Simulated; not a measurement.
# Ni6MnO8, r2SCAN: a self-consistent calculation at fixed positions

Program: an electronic-structure code (development build), plane waves with its own PAW datasets. The cell is disordered. It was generated, and needn't be a real material.

## Input

Lengths are in Å, energies in eV and positions fractional. Keys for the starting density, mixing and convergence are left out.

```yaml
crystal:
  lattice:
    - [4.999469, -1.030327, -0.129495]
    - [0.460956, 4.997281, -0.957944]
    - [0.56594, 0.184639, 5.981829]
  atoms:
    - { symbol: Ni, position: [0.963546, 0.945854, 0.227814] }
    - { symbol: Ni, position: [0.497535, 0.792602, 0.523209] }
    - { symbol: Ni, position: [0.925334, 0.218378, 0.929135] }
    - { symbol: Ni, position: [0.839787, 0.734607, 0.787318] }
    - { symbol: Ni, position: [0.189768, 0.144279, 0.574133] }
    - { symbol: Ni, position: [0.276819, 0.571831, 0.839313] }
    - { symbol: Mn, position: [0.62017, 0.535973, 0.13483] }
    - { symbol: O, position: [0.912624, 0.41447, 0.528149] }
    - { symbol: O, position: [0.359084, 0.181299, 0.215784] }
    - { symbol: O, position: [0.004412, 0.456633, 0.251412] }
    - { symbol: O, position: [0.066958, 0.723807, 0.479827] }
    - { symbol: O, position: [0.260549, 0.704517, 0.235118] }
    - { symbol: O, position: [0.439435, 0.102845, 0.83792] }
    - { symbol: O, position: [0.700792, 0.169831, 0.63572] }
    - { symbol: O, position: [0.595309, 0.973554, 0.096042] }
kpoints:
  mp_grid: { grid: [4, 4, 3], shift: [0.0, 0.0, 0.5] }
magnetization:
  spin_polarized: false
scf:
  occupations: { method: fermi_dirac }
  lower_state_search: "off"
hamiltonian:
  pseudopotentials: { kind: paw }
  xc: r2scan
basis:
  ecutwfc: 500
```

## Result

- Free energy: -43488.8283 eV per cell, -2899.2552 eV per atom (its zero depends on the PAW datasets)
- Energy extrapolated to zero smearing: -43488.4652 eV per cell
- Valence electrons: 171
- k-points at the start of the run: 26
- Spin: not polarised

Electrons near each atom are the smooth valence density's integral over a sphere (radii in Å: Ni 1.38, Mn 1.40, O 0.95). The spheres may overlap, only waves up to 11 Å⁻¹ are summed, and the values aren't ionic charges.

| Atom | Electrons |
|---|---|
| Ni 1 | 17.56 |
| Ni 2 | 17.49 |
| Ni 3 | 17.58 |
| Ni 4 | 17.50 |
| Ni 5 | 17.53 |
| Ni 6 | 17.31 |
| Mn 7 | 14.32 |
| O 8 | 5.49 |
| O 9 | 5.42 |
| O 10 | 5.48 |
| O 11 | 5.59 |
| O 12 | 5.55 |
| O 13 | 5.40 |
| O 14 | 5.47 |
| O 15 | 5.44 |

Long-wave Fourier components of the smooth valence density, as its integral over the cell times exp(-iG·r), in electrons:

| h k l | d, Å | Re | Im |
|---|---|---|---|
| 0 0 1 | 5.939 | 2.26 | 10.3 |
| 1 0 0 | 5.073 | 16.3 | -0.60 |
| 0 1 0 | 5.029 | 6.18 | 12.7 |
| 0 1 -1 | 4.141 | -15.9 | -2.12 |
| 1 0 1 | 3.948 | 8.08 | 15.8 |
| 1 0 -1 | 3.772 | 1.73 | 16.2 |
| 1 -1 0 | 3.757 | 13.3 | 16.7 |
| 0 1 1 | 3.593 | -10.0 | -14.7 |
| 1 1 0 | 3.411 | 0.80 | -12.9 |
| 1 -1 1 | 3.399 | -8.89 | -0.14 |
| 1 1 -1 | 3.046 | 19.7 | 32.7 |
| 1 -1 -1 | 2.991 | 14.2 | 13.1 |
| 0 0 2 | 2.969 | -7.84 | -7.14 |
| 1 1 1 | 2.877 | 13.7 | 0.28 |

This state isn't known to be the ground state.
